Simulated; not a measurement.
# Ir4Bi4Se4, PBE: a self-consistent calculation at fixed positions

Program: an electronic-structure code (development build), plane waves with its own PAW datasets. The cell is a known structure type with other elements put in, at an estimated volume. It was generated, and needn't be a real material.

## Input

Lengths are in Å, energies in eV and positions fractional. Keys for the starting density, mixing and convergence are left out.

```yaml
crystal:
  lattice:
    - [6.37831, 0.0, 0.0]
    - [0.0, 6.37831, 0.0]
    - [0.0, 0.0, 6.37831]
  atoms:
    - { symbol: Ir, position: [0.9933, 0.2612, 0.0022] }
    - { symbol: Ir, position: [0.0067, 0.7388, 0.5022] }
    - { symbol: Ir, position: [0.5067, 0.2612, 0.5022] }
    - { symbol: Ir, position: [0.4933, 0.7388, 0.0022] }
    - { symbol: Bi, position: [0.3776, 0.6276, 0.3776] }
    - { symbol: Bi, position: [0.6224, 0.3724, 0.8776] }
    - { symbol: Bi, position: [0.1224, 0.6276, 0.8776] }
    - { symbol: Bi, position: [0.8776, 0.3724, 0.3776] }
    - { symbol: Se, position: [0.6224, 0.8724, 0.6224] }
    - { symbol: Se, position: [0.3776, 0.1276, 0.1224] }
    - { symbol: Se, position: [0.8776, 0.8724, 0.1224] }
    - { symbol: Se, position: [0.1224, 0.1276, 0.6224] }
kpoints:
  mp_grid: { grid: [3, 3, 3], shift: [0.0, 0.0, 0.0] }
magnetization:
  spin_polarized: false
scf:
  occupations: { method: fermi_dirac }
  lower_state_search: "off"
hamiltonian:
  pseudopotentials: { kind: paw }
  xc: pbe
basis:
  ecutwfc: 420
```

## Result

- Free energy: -119204.9320 eV per cell, -9933.7443 eV per atom (its zero depends on the PAW datasets)
- Energy extrapolated to zero smearing: -119204.9236 eV per cell
- Valence electrons: 192
- k-points at the start of the run: 8
- Spin: not polarised

Electrons near each atom are the smooth valence density's integral over a sphere (radii in Å: Ir 1.40, Bi 1.40, Se 1.40). The spheres may overlap, only waves up to 11 Å⁻¹ are summed, and the values aren't ionic charges.

| Atom | Electrons |
|---|---|
| Ir 1 | 16.07 |
| Ir 2 | 16.07 |
| Ir 3 | 16.07 |
| Ir 4 | 16.07 |
| Bi 5 | 13.06 |
| Bi 6 | 13.06 |
| Bi 7 | 13.06 |
| Bi 8 | 13.06 |
| Se 9 | 14.97 |
| Se 10 | 14.97 |
| Se 11 | 14.97 |
| Se 12 | 14.97 |

Long-wave Fourier components of the smooth valence density, as the integral over the cell of the density times exp(-iG·r), in electrons:

| h k l | d, Å | Re | Im |
|---|---|---|---|
| 0 1 0 | 6.378 | 0.69 | 0.00 |
| 1 1 0 | 4.510 | -2.27 | 0.00 |
| 1 -1 0 | 4.510 | 2.27 | 0.00 |
| 1 1 1 | 3.683 | 3.12 | -15.0 |
| 1 1 -1 | 3.683 | -3.12 | -15.0 |
| 1 -1 1 | 3.683 | -3.12 | 15.0 |
| 1 -1 -1 | 3.683 | 3.12 | 15.0 |
| 0 0 2 | 3.189 | 44.9 | -12.8 |
| 0 2 0 | 3.189 | -44.4 | 0.00 |
| 2 0 0 | 3.189 | 44.7 | 0.00 |
| 0 1 2 | 2.853 | -2.68 | -49.7 |
| 0 1 -2 | 2.853 | -2.68 | 49.7 |
| 1 2 0 | 2.853 | -50.1 | 0.00 |
| 1 -2 0 | 2.853 | 50.1 | 0.00 |

This state isn't known to be the ground state.
